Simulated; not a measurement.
# Er2Ge3Al4, PBE: a self-consistent calculation at fixed positions

Program: an electronic-structure code (development build), plane waves with its own PAW datasets. The cell is a crystal's, with a point defect. It was generated, and needn't be a real material.

## Input

Lengths are in Å, energies in eV and positions fractional. Keys for the starting density, mixing and convergence are left out.

```yaml
crystal:
  lattice:
    - [6.381436, 3.708693, 0.053702]
    - [-2.091793, 3.647461, -0.003446]
    - [0.04824, 0.021133, 7.101545]
  atoms:
    - { symbol: Er, position: [0.999283, 0.02642, 0.999197] }
    - { symbol: Er, position: [0.500704, 0.495897, 0.994934] }
    - { symbol: Ge, position: [0.663892, 0.966397, 0.733927] }
    - { symbol: Ge, position: [0.322379, 0.02992, 0.262531] }
    - { symbol: Ge, position: [0.827391, 0.456112, 0.231131] }
    - { symbol: Al, position: [0.165848, 0.506304, 0.347935] }
    - { symbol: Al, position: [0.655987, 0.976899, 0.377725] }
    - { symbol: Al, position: [0.340059, 0.021496, 0.639269] }
    - { symbol: Al, position: [0.834599, 0.482806, 0.615864] }
kpoints:
  mp_grid: { grid: [3, 4, 3], shift: [0.5, 0.0, 0.0] }
magnetization:
  spin_polarized: false
scf:
  occupations: { method: fermi_dirac }
  lower_state_search: "off"
hamiltonian:
  pseudopotentials: { kind: paw }
  xc: pbe
basis:
  ecutwfc: 420
```

## Result

- Free energy: -39208.8518 eV per cell, -4356.5391 eV per atom (its zero depends on the PAW datasets)
- Energy extrapolated to zero smearing: -39208.2582 eV per cell
- Valence electrons: 98
- k-points at the start of the run: 19
- Spin: not polarised

Electrons near each atom are the smooth valence density's integral over a sphere (radii in Å: Er 1.40, Ge 1.40, Al 1.40). The spheres may overlap, only waves up to 11 Å⁻¹ are summed, and the values aren't ionic charges.

| Atom | Electrons |
|---|---|
| Er 1 | 19.98 |
| Er 2 | 19.97 |
| Ge 3 | 13.18 |
| Ge 4 | 13.17 |
| Ge 5 | 13.12 |
| Al 6 | 2.03 |
| Al 7 | 2.07 |
| Al 8 | 1.88 |
| Al 9 | 1.94 |

Long-wave Fourier components of the smooth valence density, as its integral over the cell times exp(-iG·r), in electrons:

| h k l | d, Å | Re | Im |
|---|---|---|---|
| 1 0 0 | 7.380 | -6.52 | 11.1 |
| 0 0 1 | 7.101 | 33.2 | -12.3 |
| 1 0 1 | 5.155 | -8.82 | -6.28 |
| 1 0 -1 | 5.080 | 12.4 | 8.14 |
| 0 1 0 | 4.205 | 11.2 | -6.27 |
| 2 0 0 | 3.690 | 13.1 | 7.88 |
| 1 1 0 | 3.662 | 14.2 | -13.7 |
| 1 -1 0 | 3.644 | 16.6 | -5.66 |
| 0 1 -1 | 3.621 | 3.55 | -13.4 |
| 0 1 1 | 3.615 | -10.2 | 6.43 |
| 0 0 2 | 3.550 | 0.37 | -1.96 |
| 2 0 1 | 3.294 | 55.5 | 9.05 |
| 1 1 1 | 3.263 | 8.50 | -1.56 |
| 2 0 -1 | 3.255 | 7.99 | -6.41 |

This state isn't known to be the ground state.
